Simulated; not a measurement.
# Ba2Ti2O6, PBE: a self-consistent calculation at fixed positions

Program: an electronic-structure code (development build), plane waves with its own PAW datasets. The cell matches entry 9014756 of the Crystallography Open Database, at 1.022 times its volume per atom.

## Input

Lengths are in Å, energies in eV and positions fractional. Keys for the starting density, mixing and convergence are left out.

```yaml
crystal:
  lattice:
    - [4.03386743, 0.0, 0.0]
    - [0.01041687, 4.03385735, 0.0]
    - [0.02083374, 0.02079344, 8.06767441]
  atoms:
    - { symbol: Ba, position: [0.0, 0.0, 0.0] }
    - { symbol: Ba, position: [0.0, 0.0, 0.5] }
    - { symbol: Ti, position: [0.486, 0.486, 0.243] }
    - { symbol: Ti, position: [0.486, 0.486, 0.743] }
    - { symbol: O, position: [0.5084, 0.5084, 0.00925] }
    - { symbol: O, position: [0.5084, 0.5084, 0.50925] }
    - { symbol: O, position: [0.0185, 0.5084, 0.2542] }
    - { symbol: O, position: [0.0185, 0.5084, 0.7542] }
    - { symbol: O, position: [0.5084, 0.0185, 0.2542] }
    - { symbol: O, position: [0.5084, 0.0185, 0.7542] }
kpoints:
  mp_grid: { grid: [5, 5, 3], shift: [0.5, 0.5, 0.0] }
magnetization:
  spin_polarized: false
scf:
  occupations: { method: fermi_dirac }
hamiltonian:
  pseudopotentials: { kind: paw }
  xc: pbe
basis:
  ecutwfc: 420
```

## Result

- Free energy: -20319.2403 eV per cell, -2031.9240 eV per atom (its zero depends on the PAW datasets)
- Energy extrapolated to zero smearing: -20319.2403 eV per cell
- Valence electrons: 80
- k-points at the start of the run: 24
- Spin: not polarised

Electrons near each atom are the smooth valence density's integral over a sphere (radii in Å: Ba 1.40, Ti 1.40, O 0.95). The spheres may overlap, only waves up to 11 Å⁻¹ are summed, and the values aren't ionic charges.

| Atom | Electrons |
|---|---|
| Ba 1 | 7.44 |
| Ba 2 | 7.44 |
| Ti 3 | 11.81 |
| Ti 4 | 11.81 |
| O 5 | 5.70 |
| O 6 | 5.70 |
| O 7 | 5.70 |
| O 8 | 5.70 |
| O 9 | 5.70 |
| O 10 | 5.70 |

Long-wave Fourier components of the smooth valence density, as its integral over the cell times exp(-iG·r), in electrons:

| h k l | d, Å | Re | Im |
|---|---|---|---|
| 1 0 0 | 4.034 | -17.1 | -1.68 |
| 0 1 0 | 4.034 | -17.1 | -1.68 |
| 0 0 2 | 4.034 | -17.1 | -1.68 |
| 1 1 0 | 2.856 | 11.3 | 4.54 |
| 1 0 2 | 2.856 | 11.3 | 4.54 |
| 0 1 2 | 2.856 | 11.3 | 4.54 |
| 1 -1 0 | 2.849 | 11.2 | 0.00 |
| 0 1 -2 | 2.849 | 11.2 | 0.00 |
| 1 0 -2 | 2.849 | 11.2 | 0.00 |
| 1 1 2 | 2.335 | 14.1 | -7.97 |
| 1 -1 2 | 2.327 | 14.2 | -2.67 |
| 1 -1 -2 | 2.327 | 14.2 | 2.67 |
| 1 1 -2 | 2.327 | 14.2 | -2.67 |
| 2 0 0 | 2.017 | 29.6 | -1.07 |

This state isn't known to be the ground state.
